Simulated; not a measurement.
# Si3S2Pb2, PBEsol: a self-consistent calculation at fixed positions

Program: an electronic-structure code (development build), plane waves with its own PAW datasets. The cell is a known structure type with other elements put in, at an estimated volume. It was generated, and needn't be a real material.

## Input

Lengths are in Å, energies in eV and positions fractional. Keys for the starting density, mixing and convergence are left out.

```yaml
crystal:
  lattice:
    - [2.856757, 4.948043, 0.0]
    - [-2.856757, 4.948043, 0.0]
    - [0.0, -3.298695, 4.844081]
  atoms:
    - { symbol: Si, position: [0.0, 0.0, 0.5] }
    - { symbol: Si, position: [0.5, 0.0, 0.5] }
    - { symbol: Si, position: [0.0, 0.5, 0.5] }
    - { symbol: S, position: [0.2809, 0.2809, 0.8427] }
    - { symbol: S, position: [0.7191, 0.7191, 0.1573] }
    - { symbol: Pb, position: [0.5, 0.5, 0.5] }
    - { symbol: Pb, position: [0.0, 0.0, 0.0] }
kpoints:
  mp_grid: { grid: [4, 4, 4], shift: [0.0, 0.0, 0.0] }
magnetization:
  spin_polarized: false
scf:
  occupations: { method: fermi_dirac, width: 0.0411 }
  lower_state_search: "off"
hamiltonian:
  pseudopotentials: { kind: paw }
  xc: pbesol
basis:
  ecutwfc: 420
```

## Result

- Free energy: -27142.0903 eV per cell, -3877.4415 eV per atom (its zero depends on the PAW datasets)
- Energy extrapolated to zero smearing: -27142.0863 eV per cell
- Valence electrons: 52
- k-points at the start of the run: 13
- Spin: not polarised

Electrons near each atom are the smooth valence density's integral over a sphere (radii in Å: Si 1.40, S 1.32, Pb 1.40). The spheres may overlap, only waves up to 11 Å⁻¹ are summed, and the values aren't ionic charges.

| Atom | Electrons |
|---|---|
| Si 1 | 3.42 |
| Si 2 | 3.42 |
| Si 3 | 3.42 |
| S 4 | 5.45 |
| S 5 | 5.45 |
| Pb 6 | 12.07 |
| Pb 7 | 12.01 |

Long-wave Fourier components of the smooth valence density, as its integral over the cell times exp(-iG·r), in electrons:

| h k l | d, Å | Re | Im |
|---|---|---|---|
| 0 0 1 | 4.844 | -2.45 | 0.00 |
| 0 1 0 | 4.684 | 0.70 | 0.00 |
| 1 0 0 | 4.684 | 0.70 | 0.00 |
| 1 1 -1 | 4.684 | 0.70 | 0.00 |
| 0 1 -1 | 4.090 | 10.2 | 0.00 |
| 1 0 -1 | 4.090 | 10.2 | 0.00 |
| 1 1 0 | 4.090 | 10.2 | 0.00 |
| 0 1 1 | 2.928 | 17.1 | 0.00 |
| 1 0 1 | 2.928 | 17.1 | 0.00 |
| 1 1 -2 | 2.928 | 17.1 | 0.00 |
| 1 2 -1 | 2.857 | 18.0 | 0.00 |
| 1 -1 0 | 2.857 | 18.0 | 0.00 |
| 2 1 -1 | 2.857 | 18.0 | 0.00 |
| 0 1 -2 | 2.506 | -2.66 | 0.00 |

This state isn't known to be the ground state.
